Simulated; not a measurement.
# Ir3Hf, r2SCAN with spin-orbit coupling: a self-consistent calculation at fixed positions

Program: an electronic-structure code (development build), plane waves with its own PAW datasets. The cell is strained, with displaced atoms. It was generated, and needn't be a real material.

## Input

Lengths are in Å, energies in eV and positions fractional. Keys for the starting density, mixing and convergence are left out.

```yaml
crystal:
  lattice:
    - [4.061336, 0.021205, -0.028005]
    - [0.021205, 3.910703, -0.042339]
    - [-0.028005, -0.042339, 4.090102]
  atoms:
    - { symbol: Ir, position: [0.99737, 0.468305, 0.48282], spin: 1, spin_axis: [-0.00685, -0.01035, 0.99992] }
    - { symbol: Ir, position: [0.522758, 0.998991, 0.505664], spin: 1, spin_axis: [-0.00685, -0.01035, 0.99992] }
    - { symbol: Ir, position: [0.477389, 0.503357, 0.009252], spin: 1, spin_axis: [-0.00685, -0.01035, 0.99992] }
    - { symbol: Hf, position: [0.013783, 0.032679, 0.031924] }
kpoints:
  mp_grid: { grid: [5, 5, 5], shift: [0.5, 0.5, 0.0] }
magnetization:
  noncollinear: true
  spin_orbit: true
scf:
  occupations: { method: fermi_dirac }
hamiltonian:
  pseudopotentials: { kind: paw_fr }
  xc: r2scan
basis:
  ecutwfc: 500
```

## Result

- Free energy: -51481.9358 eV per cell, -12870.4840 eV per atom (its zero depends on the PAW datasets)
- Energy extrapolated to zero smearing: -51481.8858 eV per cell
- Valence electrons: 77
- k-points at the start of the run: 125
- Spin: spinor wavefunctions, with every site's spin moment under 0.01 μB

Electrons near each atom are the smooth valence density's integral over a sphere (radii in Å: Ir 1.40, Hf 1.40). The spheres may overlap, only waves up to 11 Å⁻¹ are summed, and the values aren't ionic charges.

| Atom | Electrons |
|---|---|
| Ir 1 | 16.12 |
| Ir 2 | 16.03 |
| Ir 3 | 16.06 |
| Hf 4 | 24.26 |

Long-wave Fourier components of the smooth valence density, as its integral over the cell times exp(-iG·r), in electrons:

| h k l | d, Å | Re | Im |
|---|---|---|---|
| 0 0 1 | 4.089 | 7.59 | -5.77 |
| 1 0 0 | 4.061 | 8.10 | -1.57 |
| 0 1 0 | 3.910 | 7.69 | -6.24 |
| 1 0 -1 | 2.901 | 7.43 | -0.13 |
| 1 0 1 | 2.862 | 6.60 | -8.50 |
| 0 1 -1 | 2.856 | 7.32 | 0.03 |
| 1 1 0 | 2.831 | 6.85 | -4.44 |
| 1 -1 0 | 2.802 | 7.32 | 6.59 |
| 0 1 1 | 2.797 | 5.54 | -2.76 |
| 1 1 -1 | 2.355 | 36.3 | 0.06 |
| 1 -1 1 | 2.318 | 35.6 | -2.27 |
| 1 -1 -1 | 2.305 | 34.3 | 3.11 |
| 1 1 1 | 2.301 | 33.3 | -5.13 |
| 0 0 2 | 2.045 | 28.9 | -4.69 |

This state isn't known to be the ground state.
